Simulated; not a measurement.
# Au4Dy2, PBE: a self-consistent calculation at fixed positions

Program: an electronic-structure code (development build), plane waves with its own PAW datasets. The cell is a known structure type with other elements put in, at an estimated volume. It was generated, and needn't be a real material.

## Input

Lengths are in Å, energies in eV and positions fractional. Keys for the starting density, mixing and convergence are left out.

```yaml
crystal:
  lattice:
    - [3.73715853, 3.73715853, 0.0]
    - [-3.73715853, 3.73715853, 0.0]
    - [1.86857977, 1.86857977, -4.54313239]
  atoms:
    - { symbol: Au, position: [0.333, 0.0, 0.334] }
    - { symbol: Au, position: [0.833, 0.5, 0.334] }
    - { symbol: Au, position: [0.167, 0.5, 0.666] }
    - { symbol: Au, position: [0.667, 0.0, 0.666] }
    - { symbol: Dy, position: [0.0, 0.0, 0.0], spin: 5.0 }
    - { symbol: Dy, position: [0.5, 0.5, 0.0], spin: 5.0 }
kpoints:
  mp_grid: { grid: [4, 4, 4], shift: [0.0, 0.5, 0.0] }
magnetization:
  spin_polarized: true
scf:
  occupations: { method: fermi_dirac }
hamiltonian:
  pseudopotentials: { kind: paw }
  xc: pbe
basis:
  ecutwfc: 420
```

## Result

- Free energy: -73813.0211 eV per cell, -12302.1702 eV per atom (its zero depends on the PAW datasets)
- Energy extrapolated to zero smearing: -73812.8344 eV per cell
- Valence electrons: 116
- k-points at the start of the run: 32 (the crystal's symmetry wasn't imposed)
- Spin: collinear
- Total spin moment of the cell: about 9.5 μB

Electrons near each atom are the smooth valence density's integral over a sphere (radii in Å: Au 1.40, Dy 1.40). The spheres may overlap, only waves up to 11 Å⁻¹ are summed, and the values aren't ionic charges. The spin moments are the program's own, from other spheres that don't overlap.

| Atom | Electrons | Spin moment, μB |
|---|---|---|
| Au 1 | 17.87 | -0.01 |
| Au 2 | 17.87 | -0.01 |
| Au 3 | 17.87 | -0.01 |
| Au 4 | 17.87 | -0.01 |
| Dy 5 | 17.84 | 4.68 |
| Dy 6 | 17.84 | 4.68 |

Long-wave Fourier components of the smooth valence density, as its integral over the cell times exp(-iG·r), in electrons:

| h k l | d, Å | Re | Im |
|---|---|---|---|
| 0 0 1 | 4.543 | 0.94 | 0.00 |
| 1 -1 1 | 3.456 | 1.42 | 0.00 |
| 1 1 1 | 3.456 | 1.42 | 0.00 |
| 1 -1 0 | 3.456 | 1.42 | 0.00 |
| 1 1 0 | 3.456 | 1.42 | 0.00 |
| 0 2 0 | 2.643 | 64.1 | 0.00 |
| 2 0 1 | 2.643 | 64.1 | 0.00 |
| 1 1 2 | 2.353 | 56.4 | 0.00 |
| 1 -1 2 | 2.353 | 56.4 | 0.00 |
| 1 -1 -1 | 2.353 | 56.4 | 0.00 |
| 1 1 -1 | 2.353 | 56.4 | 0.00 |
| 2 0 2 | 2.284 | 2.75 | 0.00 |
| 0 2 1 | 2.284 | 2.76 | 0.00 |
| 0 2 -1 | 2.284 | 2.76 | 0.00 |

This state isn't known to be the ground state. An open f shell has many self-consistent states, and a run often ends in a higher one.
